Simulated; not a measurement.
# Cl, r2SCAN: a self-consistent calculation at fixed positions

Program: an electronic-structure code (development build), plane waves with its own PAW datasets. The system is an isolated atom, molecule or cluster in a periodic box.

## Input

Lengths are in Å, energies in eV and positions fractional. Keys for the starting density, mixing and convergence are left out.

```yaml
crystal:
  lattice:
    - [9.413577, 0.0, 0.0]
    - [0.0, 8.391953, 0.0]
    - [0.0, 0.0, 10.028909]
  atoms:
    - { symbol: Cl, position: [0.002292, 0.401137, 0.524732] }
kpoints:
  mp_grid: { grid: [1, 1, 1], shift: [0.0, 0.0, 0.0] }
magnetization:
  spin_polarized: false
scf:
  occupations: { method: methfessel_paxton, width: 0.0305 }
  lower_state_search: "off"
hamiltonian:
  pseudopotentials: { kind: paw }
  xc: r2scan
basis:
  ecutwfc: 500
```

## Result

- Free energy: -1081.5771 eV per cell, -1081.5771 eV per atom (its zero depends on the PAW datasets)
- Energy extrapolated to zero smearing: -1081.5738 eV per cell
- Valence electrons: 7
- k-points at the start of the run: 1
- Spin: not polarised

Electrons near each atom are the smooth valence density's integral over a sphere (radii in Å: Cl 1.28). The spheres may overlap, only waves up to 11 Å⁻¹ are summed, and the values aren't ionic charges.

| Atom | Electrons |
|---|---|
| Cl 1 | 5.83 |

Long-wave Fourier components of the smooth valence density, as its integral over the cell times exp(-iG·r), in electrons:

| h k l | d, Å | Re | Im |
|---|---|---|---|
| 0 0 1 | 10.029 | -6.46 | 1.01 |
| 1 0 0 | 9.414 | 6.48 | -0.09 |
| 0 1 0 | 8.392 | -5.17 | -3.70 |
| 1 0 1 | 6.864 | -5.98 | 1.03 |
| 1 0 -1 | 6.864 | -6.01 | -0.85 |
| 0 1 1 | 6.436 | 5.32 | 2.67 |
| 0 1 -1 | 6.436 | 4.24 | 4.17 |
| 1 1 0 | 6.264 | -4.85 | -3.36 |
| 1 -1 0 | 6.264 | -4.75 | 3.50 |
| 1 1 1 | 5.313 | 4.97 | 2.41 |
| 1 1 -1 | 5.313 | 4.00 | 3.81 |
| 1 -1 1 | 5.313 | 3.88 | -3.93 |
| 1 -1 -1 | 5.313 | 4.90 | -2.55 |
| 0 0 2 | 5.014 | 5.11 | -1.64 |

This state isn't known to be the ground state.
